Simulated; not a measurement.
# PtIn2, PBE: a self-consistent calculation at fixed positions

Program: an electronic-structure code (development build), plane waves with its own PAW datasets. The cell matches entry 9009034 of the Crystallography Open Database, at 1.035 times its volume per atom.

## Input

Lengths are in Å, energies in eV and positions fractional. Keys for the starting density, mixing and convergence are left out.

```yaml
crystal:
  lattice:
    - [0.0, 3.213192, 3.213192]
    - [3.213192, 0.0, 3.213192]
    - [3.213192, 3.213192, 0.0]
  atoms:
    - { symbol: Pt, position: [0.0, 0.0, 0.0] }
    - { symbol: In, position: [0.25, 0.25, 0.25] }
    - { symbol: In, position: [0.75, 0.75, 0.75] }
kpoints:
  mp_grid: { grid: [5, 5, 5], shift: [0.0, 0.0, 0.0] }
magnetization:
  spin_polarized: false
scf:
  occupations: { method: fermi_dirac }
  lower_state_search: "off"
hamiltonian:
  pseudopotentials: { kind: paw }
  xc: pbe
basis:
  ecutwfc: 420
```

## Result

- Free energy: -23720.1396 eV per cell, -7906.7132 eV per atom (its zero depends on the PAW datasets)
- Energy extrapolated to zero smearing: -23720.1176 eV per cell
- Valence electrons: 44
- k-points at the start of the run: 10
- Spin: not polarised

Electrons near each atom are the smooth valence density's integral over a sphere (radii in Å: Pt 1.40, In 1.40). The spheres may overlap, only waves up to 11 Å⁻¹ are summed, and the values aren't ionic charges.

| Atom | Electrons |
|---|---|
| Pt 1 | 17.09 |
| In 2 | 11.51 |
| In 3 | 11.51 |

Long-wave Fourier components of the smooth valence density, as its integral over the cell times exp(-iG·r), in electrons:

| h k l | d, Å | Re | Im |
|---|---|---|---|
| 0 0 1 | 3.710 | 12.9 | 0.00 |
| 0 1 0 | 3.710 | 12.9 | 0.00 |
| 1 0 0 | 3.710 | 12.9 | 0.00 |
| 1 1 1 | 3.710 | 12.9 | 0.00 |
| 0 1 1 | 3.213 | -4.40 | 0.00 |
| 1 0 1 | 3.213 | -4.40 | 0.00 |
| 1 1 0 | 3.213 | -4.40 | 0.00 |
| 0 1 -1 | 2.272 | 19.0 | 0.00 |
| 1 0 -1 | 2.272 | 19.0 | 0.00 |
| 1 1 2 | 2.272 | 19.0 | 0.00 |
| 1 2 1 | 2.272 | 19.0 | 0.00 |
| 1 -1 0 | 2.272 | 19.0 | 0.00 |
| 2 1 1 | 2.272 | 19.0 | 0.00 |
| 0 1 2 | 1.938 | 5.95 | 0.00 |

This state isn't known to be the ground state.
